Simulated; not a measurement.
# Ag2Se8Cu2, r2SCAN: a self-consistent calculation at fixed positions

Program: an electronic-structure code (development build), plane waves with its own PAW datasets. The cell is a known structure type with other elements put in, then strained and with its atoms displaced. It was generated, and needn't be a real material.

## Input

Lengths are in Å, energies in eV and positions fractional. Keys for the starting density, mixing and convergence are left out.

```yaml
crystal:
  lattice:
    - [4.366247, 0.068009, 0.0137]
    - [0.11729, 7.565194, 0.002789]
    - [-0.450043, -0.004381, 8.398352]
  atoms:
    - { symbol: Ag, position: [0.537833, 0.986573, 0.993051] }
    - { symbol: Ag, position: [0.488083, 0.506973, 0.0176] }
    - { symbol: Se, position: [0.079979, 0.226473, 0.65764] }
    - { symbol: Se, position: [0.916517, 0.741286, 0.360593] }
    - { symbol: Se, position: [0.443064, 0.012065, 0.696835] }
    - { symbol: Se, position: [0.566734, 0.507413, 0.32226] }
    - { symbol: Se, position: [0.580915, 0.977472, 0.321317] }
    - { symbol: Se, position: [0.42791, 0.483095, 0.697033] }
    - { symbol: Cu, position: [0.971061, 0.244093, 0.344467] }
    - { symbol: Cu, position: [0.013956, 0.729971, 0.662525] }
    - { symbol: Se, position: [0.134819, 0.231389, 0.056768] }
    - { symbol: Se, position: [0.831858, 0.757644, 0.953049] }
kpoints:
  mp_grid: { grid: [4, 3, 2], shift: [0.5, 0.5, 0.0] }
magnetization:
  spin_polarized: false
scf:
  occupations: { method: fermi_dirac }
  lower_state_search: "off"
hamiltonian:
  pseudopotentials: { kind: paw }
  xc: r2scan
basis:
  ecutwfc: 500
```

## Result

- Free energy: -72294.2838 eV per cell, -6024.5236 eV per atom (its zero depends on the PAW datasets)
- Energy extrapolated to zero smearing: -72294.2154 eV per cell
- Valence electrons: 204
- k-points at the start of the run: 12
- Spin: not polarised

Electrons near each atom are the smooth valence density's integral over a sphere (radii in Å: Ag 1.40, Se 1.40, Cu 1.40). The spheres may overlap, only waves up to 11 Å⁻¹ are summed, and the values aren't ionic charges.

| Atom | Electrons |
|---|---|
| Ag 1 | 18.35 |
| Ag 2 | 18.04 |
| Se 3 | 15.01 |
| Se 4 | 15.05 |
| Se 5 | 15.07 |
| Se 6 | 14.99 |
| Se 7 | 14.99 |
| Se 8 | 14.89 |
| Cu 9 | 18.23 |
| Cu 10 | 18.24 |
| Se 11 | 14.93 |
| Se 12 | 15.29 |

Long-wave Fourier components of the smooth valence density, as its integral over the cell times exp(-iG·r), in electrons:

| h k l | d, Å | Re | Im |
|---|---|---|---|
| 0 0 1 | 8.400 | 3.65 | 0.74 |
| 0 1 0 | 7.562 | 2.05 | 2.43 |
| 0 1 1 | 5.622 | -8.51 | 3.68 |
| 0 1 -1 | 5.619 | 13.4 | -0.67 |
| 1 0 0 | 4.359 | -7.05 | 7.22 |
| 0 0 2 | 4.200 | -6.78 | 2.42 |
| 1 0 -1 | 3.951 | -54.1 | 1.09 |
| 1 1 0 | 3.829 | -28.5 | 1.15 |
| 1 0 1 | 3.792 | -1.89 | 0.44 |
| 0 2 0 | 3.781 | -2.59 | -7.52 |
| 1 -1 0 | 3.727 | 30.8 | 8.74 |
| 0 1 2 | 3.673 | -10.2 | 8.05 |
| 0 1 -2 | 3.671 | 13.9 | 0.90 |
| 1 1 -1 | 3.543 | 6.07 | 4.82 |

This state isn't known to be the ground state.
